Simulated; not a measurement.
# I6Ga2, r2SCAN: a self-consistent calculation at fixed positions

Program: an electronic-structure code (development build), plane waves with its own PAW datasets. The cell is a known structure type with other elements put in, at an estimated volume. It was generated, and needn't be a real material.

## Input

Lengths are in Å, energies in eV and positions fractional. Keys for the starting density, mixing and convergence are left out.

```yaml
crystal:
  lattice:
    - [3.698454, 6.378213, 0.0]
    - [3.698454, -6.378213, 0.0]
    - [2.654755, 0.0, -7.939764]
  atoms:
    - { symbol: I, position: [0.7416, 0.7416, 0.7428] }
    - { symbol: I, position: [0.2584, 0.2584, 0.2572] }
    - { symbol: I, position: [0.42083, 0.10837, 0.7701] }
    - { symbol: I, position: [0.89163, 0.57917, 0.2299] }
    - { symbol: I, position: [0.57917, 0.89163, 0.2299] }
    - { symbol: I, position: [0.10837, 0.42083, 0.7701] }
    - { symbol: Ga, position: [0.4523, 0.4523, 0.6622] }
    - { symbol: Ga, position: [0.5477, 0.5477, 0.3378] }
kpoints:
  mp_grid: { grid: [3, 3, 3], shift: [0.0, 0.0, 0.5] }
magnetization:
  spin_polarized: false
scf:
  occupations: { method: gaussian, width: 0.065 }
  lower_state_search: "off"
hamiltonian:
  pseudopotentials: { kind: paw }
  xc: r2scan
basis:
  ecutwfc: 500
```

## Result

- Free energy: -52751.0764 eV per cell, -6593.8845 eV per atom (its zero depends on the PAW datasets)
- Energy extrapolated to zero smearing: -52751.0760 eV per cell
- Valence electrons: 128
- k-points at the start of the run: 10
- Spin: not polarised

Electrons near each atom are the smooth valence density's integral over a sphere (radii in Å: I 1.40, Ga 1.40). The spheres may overlap, only waves up to 11 Å⁻¹ are summed, and the values aren't ionic charges.

| Atom | Electrons |
|---|---|
| I 1 | 15.10 |
| I 2 | 15.10 |
| I 3 | 15.10 |
| I 4 | 15.10 |
| I 5 | 15.10 |
| I 6 | 15.10 |
| Ga 7 | 12.29 |
| Ga 8 | 12.29 |

Long-wave Fourier components of the smooth valence density, as its integral over the cell times exp(-iG·r), in electrons:

| h k l | d, Å | Re | Im |
|---|---|---|---|
| 0 0 1 | 7.940 | -6.26 | 0.00 |
| 1 -1 0 | 6.378 | 30.3 | 0.00 |
| 0 1 0 | 6.147 | -26.6 | 0.00 |
| 1 0 0 | 6.147 | -26.6 | 0.00 |
| 0 1 1 | 5.685 | 19.6 | 0.00 |
| 1 0 1 | 5.685 | 19.6 | 0.00 |
| 1 -1 1 | 4.973 | -15.2 | 0.00 |
| 1 -1 -1 | 4.973 | -15.2 | 0.00 |
| 0 1 -1 | 4.315 | 2.21 | 0.00 |
| 1 0 -1 | 4.315 | 2.21 | 0.00 |
| 0 0 2 | 3.970 | -81.6 | 0.00 |
| 0 1 2 | 3.859 | 16.1 | 0.00 |
| 1 0 2 | 3.859 | 16.1 | 0.00 |
| 1 1 1 | 3.667 | -28.8 | 0.00 |

This state isn't known to be the ground state.
